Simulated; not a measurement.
# Na2O4Cu2, r2SCAN +U: a self-consistent calculation at fixed positions

Program: an electronic-structure code (development build), plane waves with its own PAW datasets. The cell matches entry 1529687 of the Crystallography Open Database, at 1.045 times its volume per atom.

## Input

Lengths are in Å, energies in eV and positions fractional. Keys for the starting density, mixing and convergence are left out.

```yaml
crystal:
  lattice:
    - [6.44426952, 0.0, 0.0]
    - [0.0, 2.78765998, 0.0]
    - [3.16756667, 0.0, -5.32061141]
  atoms:
    - { symbol: Na, position: [0.0, 0.5, 0.5] }
    - { symbol: Na, position: [0.5, 0.0, 0.5] }
    - { symbol: O, position: [0.3334, 0.0, 0.2227] }
    - { symbol: O, position: [0.8334, 0.5, 0.2227] }
    - { symbol: O, position: [0.1666, 0.5, 0.7773] }
    - { symbol: O, position: [0.6666, 0.0, 0.7773] }
    - { symbol: Cu, position: [0.0, 0.0, 0.0] }
    - { symbol: Cu, position: [0.5, 0.5, 0.0] }
kpoints:
  mp_grid: { grid: [3, 6, 4], shift: [0.5, 0.0, 0.5] }
magnetization:
  spin_polarized: true
scf:
  occupations: { method: fermi_dirac, width: 0.0234 }
hamiltonian:
  pseudopotentials: { kind: paw }
  xc: r2scan
  hubbard:
    projectors: all-electron-ortho-atomic
    sites:
      - { species: Cu, l: d, u_eff: 3.0 }
      - { species: O, l: p, u_eff: 1.77 }
basis:
  ecutwfc: 500
```

## Result

- Free energy: -18508.5389 eV per cell, -2313.5674 eV per atom (its zero depends on the PAW datasets)
- Energy extrapolated to zero smearing: -18508.5389 eV per cell
- Valence electrons: 80
- k-points at the start of the run: 24
- Spin: collinear, with every site's spin moment under 0.01 μB

Electrons near each atom are the smooth valence density's integral over a sphere (radii in Å: Na 1.40, O 0.95, Cu 1.40). The spheres may overlap, only waves up to 11 Å⁻¹ are summed, and the values aren't ionic charges.

| Atom | Electrons |
|---|---|
| Na 1 | 8.40 |
| Na 2 | 8.40 |
| O 3 | 5.66 |
| O 4 | 5.66 |
| O 5 | 5.66 |
| O 6 | 5.66 |
| Cu 7 | 19.51 |
| Cu 8 | 19.51 |

Long-wave Fourier components of the smooth valence density, as its integral over the cell times exp(-iG·r), in electrons:

| h k l | d, Å | Re | Im |
|---|---|---|---|
| 0 0 1 | 5.321 | 22.1 | 0.00 |
| 2 0 1 | 3.222 | 30.2 | 0.00 |
| 2 0 0 | 2.769 | 32.0 | 0.00 |
| 2 0 2 | 2.744 | 53.0 | 0.00 |
| 0 0 2 | 2.660 | 24.2 | 0.00 |
| 1 1 0 | 2.490 | 6.17 | 0.00 |
| 1 -1 0 | 2.490 | 6.17 | 0.00 |
| 1 1 1 | 2.485 | 23.9 | 0.00 |
| 1 -1 1 | 2.485 | 23.9 | 0.00 |
| 1 1 -1 | 2.079 | 44.4 | 0.00 |
| 1 -1 -1 | 2.079 | 44.4 | 0.00 |
| 1 1 2 | 2.071 | 14.7 | 0.00 |
| 1 -1 2 | 2.071 | 14.7 | 0.00 |
| 2 0 -1 | 2.062 | 0.62 | 0.00 |

This state isn't known to be the ground state.
